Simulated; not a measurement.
# Ga4S4, r2SCAN: a self-consistent calculation at fixed positions

Program: an electronic-structure code (development build), plane waves with its own PAW datasets. The cell is strained, with displaced atoms. It was generated, and needn't be a real material.

## Input

Lengths are in Å, energies in eV and positions fractional. Keys for the starting density, mixing and convergence are left out.

```yaml
crystal:
  lattice:
    - [1.859983, 3.036453, -0.003159]
    - [-1.842157, 3.026161, -0.010087]
    - [0.029952, -0.033064, 14.661461]
  atoms:
    - { symbol: Ga, position: [0.323238, 0.346555, 0.159444] }
    - { symbol: Ga, position: [0.653947, 0.699703, 0.661939] }
    - { symbol: Ga, position: [0.32912, 0.341212, 0.336771] }
    - { symbol: Ga, position: [0.721196, 0.631447, 0.827372] }
    - { symbol: S, position: [0.293492, 0.357912, 0.598891] }
    - { symbol: S, position: [0.61565, 0.677715, 0.108016] }
    - { symbol: S, position: [0.361933, 0.320218, 0.902255] }
    - { symbol: S, position: [0.603911, 0.758736, 0.392618] }
kpoints:
  mp_grid: { grid: [6, 6, 2], shift: [0.5, 0.0, 0.5] }
magnetization:
  spin_polarized: false
scf:
  occupations: { method: fermi_dirac, width: 0.0568 }
  lower_state_search: "off"
hamiltonian:
  pseudopotentials: { kind: paw }
  xc: r2scan
basis:
  ecutwfc: 500
```

## Result

- Free energy: -18788.8022 eV per cell, -2348.6003 eV per atom (its zero depends on the PAW datasets)
- Energy extrapolated to zero smearing: -18788.8022 eV per cell
- Valence electrons: 76
- k-points at the start of the run: 36
- Spin: not polarised

Electrons near each atom are the smooth valence density's integral over a sphere (radii in Å: Ga 1.40, S 1.32). The spheres may overlap, only waves up to 11 Å⁻¹ are summed, and the values aren't ionic charges.

| Atom | Electrons |
|---|---|
| Ga 1 | 12.55 |
| Ga 2 | 12.36 |
| Ga 3 | 12.52 |
| Ga 4 | 12.21 |
| S 5 | 5.47 |
| S 6 | 5.66 |
| S 7 | 5.39 |
| S 8 | 5.65 |

Long-wave Fourier components of the smooth valence density, as the integral over the cell of the density times exp(-iG·r), in electrons:

| h k l | d, Å | Re | Im |
|---|---|---|---|
| 0 0 1 | 14.661 | -0.47 | -0.08 |
| 0 0 2 | 7.331 | -17.0 | -1.05 |
| 0 0 3 | 4.887 | 0.14 | -1.83 |
| 0 0 4 | 3.665 | -32.9 | -1.69 |
| 1 0 0 | 3.168 | -22.9 | -1.08 |
| 0 1 0 | 3.151 | -23.9 | 0.96 |
| 1 0 1 | 3.097 | -22.1 | 3.11 |
| 1 0 -1 | 3.095 | 24.7 | -1.94 |
| 0 1 -1 | 3.085 | 18.1 | -1.72 |
| 0 1 1 | 3.078 | -22.6 | -2.30 |
| 1 1 0 | 3.031 | -25.2 | 1.38 |
| 1 1 -1 | 2.971 | -19.1 | 2.39 |
| 1 1 1 | 2.966 | 21.9 | -1.73 |
| 0 0 5 | 2.932 | 1.55 | 2.99 |

This state isn't known to be the ground state.
